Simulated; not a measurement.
# Ni2O2, r2SCAN: a self-consistent calculation at fixed positions

Program: an electronic-structure code (development build), plane waves with its own PAW datasets. The cell is a known structure type with other elements put in, at an estimated volume. It was generated, and needn't be a real material.

## Input

Lengths are in Å, energies in eV and positions fractional. Keys for the starting density, mixing and convergence are left out.

```yaml
crystal:
  lattice:
    - [4.2435431, 2.12177155, 2.12177155]
    - [2.12177155, 4.2435431, 2.12177155]
    - [2.12177155, 2.12177155, 4.2435431]
  atoms:
    - { symbol: Ni, position: [0.0, 0.0, 0.0], spin: 2.0 }
    - { symbol: Ni, position: [0.5, 0.5, 0.5], spin: -2.0 }
    - { symbol: O, position: [0.25, 0.25, 0.25] }
    - { symbol: O, position: [0.75, 0.75, 0.75] }
kpoints:
  mp_grid: { grid: [7, 7, 7], shift: [0.5, 0.5, 0.5] }
magnetization:
  spin_polarized: true
scf:
  occupations: { method: fermi_dirac }
hamiltonian:
  pseudopotentials: { kind: paw }
  xc: r2scan
basis:
  ecutwfc: 500
```

## Result

- Free energy: -12827.1382 eV per cell, -3206.7846 eV per atom (its zero depends on the PAW datasets)
- Energy extrapolated to zero smearing: -12827.1382 eV per cell
- Valence electrons: 48
- k-points at the start of the run: 44
- Spin: collinear
- Total spin moment of the cell: about 0.0 μB

Electrons near each atom are the smooth valence density's integral over a sphere (radii in Å: Ni 1.38, O 0.95). The spheres may overlap, only waves up to 11 Å⁻¹ are summed, and the values aren't ionic charges. The spin moments are the program's own, from other spheres that don't overlap.

| Atom | Electrons | Spin moment, μB |
|---|---|---|
| Ni 1 | 17.42 | 1.59 |
| Ni 2 | 17.42 | -1.59 |
| O 3 | 5.70 | 0.00 |
| O 4 | 5.70 | 0.00 |

Long-wave Fourier components of the smooth valence density, as its integral over the cell times exp(-iG·r), in electrons:

| h k l | d, Å | Re | Im |
|---|---|---|---|
| 2 2 2 | 2.450 | 16.6 | 0.00 |
| 1 1 0 | 2.450 | 16.6 | 0.00 |
| 0 1 1 | 2.450 | 16.6 | 0.00 |
| 1 0 1 | 2.450 | 16.6 | 0.00 |
| 1 2 1 | 2.122 | 28.5 | 0.00 |
| 2 1 1 | 2.122 | 28.5 | 0.00 |
| 1 1 2 | 2.122 | 28.5 | 0.00 |
| 3 2 3 | 1.500 | 19.4 | 0.00 |
| 3 3 2 | 1.500 | 19.4 | 0.00 |
| 0 1 -1 | 1.500 | 19.4 | 0.00 |
| 1 0 -1 | 1.500 | 19.4 | 0.00 |
| 1 -1 0 | 1.500 | 19.4 | 0.00 |
| 2 3 3 | 1.500 | 19.4 | 0.00 |
| 4 3 3 | 1.280 | 10.3 | 0.00 |

This state isn't known to be the ground state.
